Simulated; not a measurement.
# Be4B2, a composed functional: a self-consistent calculation at fixed positions

Program: an electronic-structure code (development build), plane waves with its own PAW datasets. The cell is a crystal's, with a point defect. It was generated, and needn't be a real material.

## Input

Lengths are in Å, energies in eV and positions fractional. Keys for the starting density, mixing and convergence are left out.

```yaml
crystal:
  lattice:
    - [-4.717765, 2.343692, 2.452198]
    - [2.279561, -0.035124, 2.328679]
    - [2.277102, 2.212797, -0.032665]
  atoms:
    - { symbol: Be, position: [0.143481, 0.366658, 0.395952] }
    - { symbol: Be, position: [0.641001, 0.875603, 0.876464] }
    - { symbol: B, position: [0.356583, 0.089901, 0.106464] }
    - { symbol: Be, position: [0.866145, 0.60505, 0.654434] }
    - { symbol: Be, position: [0.983989, 0.977297, 0.021675] }
    - { symbol: B, position: [0.512151, 0.512275, 0.503963] }
kpoints:
  mp_grid: { grid: [4, 6, 7], shift: [0.0, 0.0, 0.0] }
magnetization:
  spin_polarized: false
scf:
  occupations: { method: fermi_dirac }
  lower_state_search: "off"
hamiltonian:
  pseudopotentials: { kind: paw }
  xc: { exchange: slater, correlation: lda }
basis:
  ecutwfc: 420
```

## Result

- Free energy: -649.8984 eV per cell, -108.3164 eV per atom (its zero depends on the PAW datasets)
- Energy extrapolated to zero smearing: -649.8791 eV per cell
- Valence electrons: 14
- k-points at the start of the run: 86
- Spin: not polarised

Electrons near each atom are the smooth valence density's integral over a sphere (radii in Å: Be 1.31, B 1.15). The spheres may overlap, only waves up to 11 Å⁻¹ are summed, and the values aren't ionic charges.

| Atom | Electrons |
|---|---|
| Be 1 | 2.35 |
| Be 2 | 2.50 |
| B 3 | 2.69 |
| Be 4 | 2.53 |
| Be 5 | 2.79 |
| B 6 | 3.01 |

Long-wave Fourier components of the smooth valence density, as its integral over the cell times exp(-iG·r), in electrons:

| h k l | d, Å | Re | Im |
|---|---|---|---|
| 1 0 0 | 5.473 | -1.43 | -0.43 |
| 0 1 0 | 2.816 | -0.08 | -0.13 |
| 1 -1 -1 | 2.741 | -0.43 | -0.69 |
| 2 0 0 | 2.736 | 1.08 | 0.61 |
| 0 0 1 | 2.714 | -0.07 | -0.27 |
| 1 -1 0 | 2.668 | 1.64 | -0.70 |
| 1 0 -1 | 2.660 | 1.79 | -0.61 |
| 0 1 1 | 2.612 | 1.91 | -0.73 |
| 1 1 0 | 2.367 | -0.34 | -0.36 |
| 2 -1 -1 | 2.317 | -0.31 | 0.15 |
| 1 0 1 | 2.253 | -0.20 | -0.17 |
| 2 0 -1 | 2.163 | -0.86 | 0.53 |
| 2 -1 0 | 2.124 | -0.78 | 0.38 |
| 1 1 1 | 2.100 | -0.91 | 0.23 |

This state isn't known to be the ground state.
